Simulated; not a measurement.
# Al3Tb3H2Ni, r2SCAN: a self-consistent calculation at fixed positions

Program: an electronic-structure code (development build), plane waves with its own PAW datasets. The cell is a known structure type with other elements put in, at an estimated volume. It was generated, and needn't be a real material.

## Input

Lengths are in Å, energies in eV and positions fractional. Keys for the starting density, mixing and convergence are left out.

```yaml
crystal:
  lattice:
    - [3.32642813, 5.76154218, 0.0]
    - [-3.32642813, 5.76154218, 0.0]
    - [0.0, 0.0, 3.97987944]
  atoms:
    - { symbol: Al, position: [0.2268, 0.7732, 0.5] }
    - { symbol: Al, position: [0.7732, 0.0, 0.5] }
    - { symbol: Al, position: [0.0, 0.2268, 0.5] }
    - { symbol: Tb, position: [0.5963, 0.4037, 0.0] }
    - { symbol: Tb, position: [0.4037, 0.0, 0.0] }
    - { symbol: Tb, position: [0.0, 0.5963, 0.0] }
    - { symbol: H, position: [0.33333, 0.33334, 0.5] }
    - { symbol: H, position: [0.66667, 0.66666, 0.5] }
    - { symbol: Ni, position: [0.0, 0.0, 0.0] }
kpoints:
  mp_grid: { grid: [3, 3, 5], shift: [0.0, 0.0, 0.5] }
magnetization:
  spin_polarized: true
scf:
  occupations: { method: fermi_dirac }
hamiltonian:
  pseudopotentials: { kind: paw }
  xc: r2scan
basis:
  ecutwfc: 500
```

## Result

- Free energy: -37370.9884 eV per cell, -4152.3320 eV per atom (its zero depends on the PAW datasets)
- Energy extrapolated to zero smearing: -37370.9041 eV per cell
- Valence electrons: 86
- k-points at the start of the run: 9
- Spin: collinear
- Total spin moment of the cell: about 20.0 μB

Electrons near each atom are the smooth valence density's integral over a sphere (radii in Å: Al 1.40, Tb 1.40, H 0.66, Ni 1.38). The spheres may overlap, only waves up to 11 Å⁻¹ are summed, and the values aren't ionic charges. The spin moments are the program's own, from other spheres that don't overlap.

| Atom | Electrons | Spin moment, μB |
|---|---|---|
| Al 1 | 2.32 | 0.00 |
| Al 2 | 2.32 | 0.00 |
| Al 3 | 2.32 | 0.00 |
| Tb 4 | 16.80 | 6.14 |
| Tb 5 | 16.80 | 6.14 |
| Tb 6 | 16.80 | 6.14 |
| H 7 | 0.52 | 0.00 |
| H 8 | 0.52 | 0.00 |
| Ni 9 | 18.11 | 0.12 |

Long-wave Fourier components of the smooth valence density, as its integral over the cell times exp(-iG·r), in electrons:

| h k l | d, Å | Re | Im |
|---|---|---|---|
| 0 1 0 | 5.761 | 7.97 | 0.00 |
| 1 0 0 | 5.761 | 7.97 | 0.00 |
| 1 1 0 | 5.761 | 7.97 | 0.00 |
| 0 0 1 | 3.980 | 51.5 | 0.00 |
| 1 2 0 | 3.326 | -0.85 | -24.4 |
| 2 1 0 | 3.326 | -0.85 | 24.4 |
| 1 -1 0 | 3.326 | -0.85 | -24.4 |
| 0 1 1 | 3.275 | 6.14 | 0.00 |
| 0 1 -1 | 3.275 | 6.14 | 0.00 |
| 1 0 1 | 3.275 | 6.14 | 0.00 |
| 1 0 -1 | 3.275 | 6.14 | 0.00 |
| 1 1 1 | 3.275 | 6.14 | 0.00 |
| 1 1 -1 | 3.275 | 6.14 | 0.00 |
| 0 2 0 | 2.881 | 31.2 | 0.00 |

This state isn't known to be the ground state. An open f shell has many self-consistent states, and a run often ends in a higher one.
